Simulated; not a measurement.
# Cr2F6, r2SCAN +U with spin-orbit coupling: a self-consistent calculation at fixed positions

Program: an electronic-structure code (development build), plane waves with its own PAW datasets. The cell is strained, with displaced atoms. It was generated, and needn't be a real material.

## Input

Lengths are in Å, energies in eV and positions fractional. Keys for the starting density, mixing and convergence are left out.

```yaml
crystal:
  lattice:
    - [4.719337, 0.015366, 0.017613]
    - [-2.338786, 1.382445, 4.408525]
    - [2.346361, -4.078966, -0.01708]
  atoms:
    - { symbol: Cr, position: [0.993746, 0.998731, 0.004629], spin: 3, spin_axis: [0.49862, -0.86681, -0.00363] }
    - { symbol: Cr, position: [0.500037, 0.498046, 0.492981], spin: -3, spin_axis: [0.49862, -0.86681, -0.00363] }
    - { symbol: F, position: [0.899839, 0.755168, 0.260906] }
    - { symbol: F, position: [0.245628, 0.74478, 0.60234] }
    - { symbol: F, position: [0.607483, 0.74321, 0.884906] }
    - { symbol: F, position: [0.102326, 0.248538, 0.750528] }
    - { symbol: F, position: [0.744937, 0.245932, 0.399016] }
    - { symbol: F, position: [0.405815, 0.261846, 0.097735] }
kpoints:
  mp_grid: { grid: [5, 4, 5], shift: [0.5, 0.0, 0.0] }
magnetization:
  noncollinear: true
  spin_orbit: true
scf:
  occupations: { method: fermi_dirac, width: 0.0193 }
hamiltonian:
  pseudopotentials: { kind: paw_fr }
  xc: r2scan
  hubbard:
    projectors: all-electron-ortho-atomic
    sites: [{ species: Cr, l: d, u_eff: 2.2 }]
basis:
  ecutwfc: 500
```

## Result

- Free energy: -11626.7431 eV per cell, -1453.3429 eV per atom (its zero depends on the PAW datasets)
- Energy extrapolated to zero smearing: -11626.7431 eV per cell
- Valence electrons: 70
- k-points at the start of the run: 100
- Spin: spinor wavefunctions
- Total spin moment of the cell: about (0.0, 0.0, 0.0) μB

Electrons near each atom are the smooth valence density's integral over a sphere (radii in Å: Cr 1.40, F 0.96). The spheres may overlap, only waves up to 11 Å⁻¹ are summed, and the values aren't ionic charges. The spin moments are the program's own, under a smooth weight round each atom that overlaps its neighbours', so an atom can show some of a neighbour's spin and they needn't add up to the total.

| Atom | Electrons | Spin moment (x, y, z), μB |
|---|---|---|
| Cr 1 | 14.32 | 1.29, -2.25, -0.01 |
| Cr 2 | 14.55 | -1.29, 2.25, 0.01 |
| F 3 | 6.81 | 0.00, 0.00, 0.00 |
| F 4 | 6.82 | -0.01, 0.02, 0.00 |
| F 5 | 6.82 | -0.01, 0.02, 0.00 |
| F 6 | 6.81 | 0.01, -0.01, 0.00 |
| F 7 | 6.82 | 0.01, -0.02, 0.00 |
| F 8 | 6.82 | -0.03, 0.06, 0.00 |

Eigenvalues of the Hubbard occupation matrices (spin and orbital together):

- Cr 1 3d: 0.08 0.08 0.09 0.19 0.20 0.23 0.23 0.97 0.97 0.97
- Cr 2 3d: 0.08 0.08 0.09 0.19 0.20 0.23 0.24 0.97 0.97 0.97

Long-wave Fourier components of the smooth valence density, as its integral over the cell times exp(-iG·r), in electrons:

| h k l | d, Å | Re | Im |
|---|---|---|---|
| 0 1 0 | 4.408 | -0.53 | -0.04 |
| 1 0 0 | 3.929 | -0.05 | 0.76 |
| 1 -1 1 | 3.895 | 0.13 | -0.03 |
| 0 0 1 | 3.890 | -0.64 | -0.18 |
| 0 1 -1 | 3.496 | 21.9 | -0.48 |
| 1 0 1 | 3.470 | 21.7 | 0.29 |
| 1 -1 0 | 3.464 | 22.7 | 0.03 |
| 1 1 0 | 2.590 | 15.4 | 1.51 |
| 1 -2 1 | 2.567 | 14.4 | 0.87 |
| 0 1 1 | 2.555 | 13.8 | -0.58 |
| 1 0 -1 | 2.366 | 1.63 | 0.06 |
| 2 -1 1 | 2.360 | 1.27 | 0.60 |
| 1 -1 2 | 2.353 | 1.98 | 0.28 |
| 0 2 -1 | 2.233 | -0.56 | 1.58 |

This state isn't known to be the ground state.
